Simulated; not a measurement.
# RuLaN2, r2SCANh: a self-consistent calculation at fixed positions

Program: an electronic-structure code (development build), plane waves with its own PAW datasets. The cell is a known structure type with other elements put in, then strained and with its atoms displaced. It was generated, and needn't be a real material.

## Input

Lengths are in Å, energies in eV and positions fractional. Keys for the starting density, mixing and convergence are left out.

```yaml
crystal:
  lattice:
    - [1.520766, 2.745691, -0.035198]
    - [-1.712349, 2.856302, 0.020058]
    - [-0.036781, -1.883248, 5.691664]
  atoms:
    - { symbol: Ru, position: [0.485792, 0.480504, 0.472213], spin: 2.0 }
    - { symbol: La, position: [0.969262, 0.9327, 0.96573] }
    - { symbol: "N", position: [0.200496, 0.270098, 0.739131] }
    - { symbol: "N", position: [0.750502, 0.847651, 0.333631] }
kpoints:
  mp_grid: { grid: [7, 6, 3], shift: [0, 0, 0] }
magnetization:
  spin_polarized: true
scf:
  occupations: { method: gaussian, width: 0.069 }
hamiltonian:
  pseudopotentials: { kind: paw }
  xc: r2scanh
basis:
  ecutwfc: 500
```

## Result

- Free energy: -12924.5604 eV per cell, -3231.1401 eV per atom (its zero depends on the PAW datasets)
- Energy extrapolated to zero smearing: -12924.5603 eV per cell
- Valence electrons: 37
- k-points at the start of the run: 64
- Spin: collinear
- Total spin moment of the cell: about 1.0 μB

Electrons near each atom are the smooth valence density's integral over a sphere (radii in Å: Ru 1.40, La 1.40, N 1.02). The spheres may overlap, only waves up to 11 Å⁻¹ are summed, and the values aren't ionic charges. The spin moments are the program's own, from other spheres that don't overlap.

| Atom | Electrons | Spin moment, μB |
|---|---|---|
| Ru 1 | 15.44 | 0.49 |
| La 2 | 8.69 | 0.01 |
| N 3 | 5.01 | 0.11 |
| N 4 | 4.99 | 0.14 |

Long-wave Fourier components of the smooth valence density, as its integral over the cell times exp(-iG·r), in electrons:

| h k l | d, Å | Re | Im |
|---|---|---|---|
| 0 0 1 | 5.684 | -8.19 | -0.02 |
| 0 1 0 | 2.854 | -4.31 | -0.23 |
| 0 0 2 | 2.842 | 6.81 | 7.11 |
| 1 1 -1 | 2.762 | -6.36 | 1.11 |
| 0 1 -1 | 2.707 | 5.76 | 1.07 |
| 1 0 0 | 2.668 | -4.44 | -0.07 |
| 1 1 0 | 2.651 | 5.35 | 4.90 |
| 1 0 -1 | 2.612 | 5.85 | -3.09 |
| 0 1 1 | 2.418 | 13.4 | 1.10 |
| 1 1 -2 | 2.346 | 14.7 | 0.69 |
| 1 0 1 | 2.256 | 13.3 | 2.32 |
| 0 1 -2 | 2.171 | -3.05 | 1.69 |
| 1 0 -2 | 2.159 | -2.99 | 2.43 |
| 1 1 1 | 2.155 | -2.16 | -2.47 |

This state isn't known to be the ground state.
